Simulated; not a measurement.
# O6Sr2GdRe, PBE +U: a self-consistent calculation at fixed positions

Program: an electronic-structure code (development build), plane waves with its own PAW datasets. The cell is strained, with displaced atoms. It was generated, and needn't be a real material.

## Input

Lengths are in Å, energies in eV and positions fractional. Keys for the starting density, mixing and convergence are left out.

```yaml
crystal:
  lattice:
    - [0.162185, 4.028187, 4.263496]
    - [4.419993, 0.047983, 4.377698]
    - [4.321685, 4.044081, 0.146291]
  atoms:
    - { symbol: O, position: [0.756104, 0.254589, 0.254564] }
    - { symbol: O, position: [0.277215, 0.754476, 0.226506] }
    - { symbol: O, position: [0.242068, 0.755102, 0.747002] }
    - { symbol: O, position: [0.753415, 0.259337, 0.748922] }
    - { symbol: O, position: [0.251028, 0.256543, 0.753732] }
    - { symbol: O, position: [0.758039, 0.720297, 0.280976] }
    - { symbol: Sr, position: [0.244291, 0.273986, 0.249365] }
    - { symbol: Sr, position: [0.739558, 0.754006, 0.75714] }
    - { symbol: Gd, position: [0.519604, 0.496828, 0.492767] }
    - { symbol: Re, position: [0.986003, 0.021816, 0.97896] }
kpoints:
  mp_grid: { grid: [4, 4, 4], shift: [0.5, 0.5, 0.0] }
magnetization:
  spin_polarized: true
scf:
  occupations: { method: gaussian, width: 0.0233 }
hamiltonian:
  pseudopotentials: { kind: paw }
  xc: pbe
  hubbard:
    projectors: all-electron-ortho-atomic
    sites: [{ species: Gd, l: f, u: 5.88, j: 0.87 }]
basis:
  ecutwfc: 420
```

## Result

- Free energy: -30699.7468 eV per cell, -3069.9747 eV per atom (its zero depends on the PAW datasets)
- Energy extrapolated to zero smearing: -30699.7462 eV per cell
- Valence electrons: 89
- k-points at the start of the run: 32
- Spin: collinear
- Total spin moment of the cell: about 5.0 μB

Electrons near each atom are the smooth valence density's integral over a sphere (radii in Å: O 0.95, Sr 1.40, Gd 1.40, Re 1.40). The spheres may overlap, only waves up to 11 Å⁻¹ are summed, and the values aren't ionic charges. The spin moments are the program's own, from other spheres that don't overlap.

| Atom | Electrons | Spin moment, μB |
|---|---|---|
| O 1 | 5.67 | -0.04 |
| O 2 | 5.69 | -0.01 |
| O 3 | 5.63 | -0.06 |
| O 4 | 5.85 | -0.06 |
| O 5 | 5.64 | -0.06 |
| O 6 | 5.70 | -0.03 |
| Sr 7 | 7.96 | 0.00 |
| Sr 8 | 7.95 | 0.00 |
| Gd 9 | 16.80 | 6.59 |
| Re 10 | 13.64 | -0.78 |

Eigenvalues of the Hubbard occupation matrices (spin up; spin down):

- Gd 9 4f: 0.99 0.99 0.99 1.00 1.00 1.00 1.00; 0.00 0.01 0.01 0.01 0.02 0.03 0.03

Long-wave Fourier components of the smooth valence density, as its integral over the cell times exp(-iG·r), in electrons:

| h k l | d, Å | Re | Im |
|---|---|---|---|
| 1 1 1 | 4.955 | -2.69 | 1.64 |
| 0 1 0 | 4.878 | -5.13 | -1.73 |
| 0 0 1 | 4.740 | -2.92 | 0.89 |
| 1 0 0 | 4.716 | -2.97 | 2.65 |
| 0 1 1 | 4.283 | 21.8 | 2.58 |
| 1 1 0 | 4.242 | 21.6 | -3.63 |
| 1 0 1 | 4.012 | 20.9 | -0.37 |
| 1 2 1 | 3.110 | 19.4 | -2.75 |
| 1 1 2 | 2.950 | 18.0 | -0.51 |
| 1 0 -1 | 2.926 | 17.7 | -3.78 |
| 2 1 1 | 2.925 | 18.0 | 1.48 |
| 1 -1 0 | 2.906 | 17.6 | 0.77 |
| 0 1 -1 | 2.904 | 18.1 | -3.67 |
| 1 2 2 | 2.622 | -1.82 | 0.59 |

This state isn't known to be the ground state.
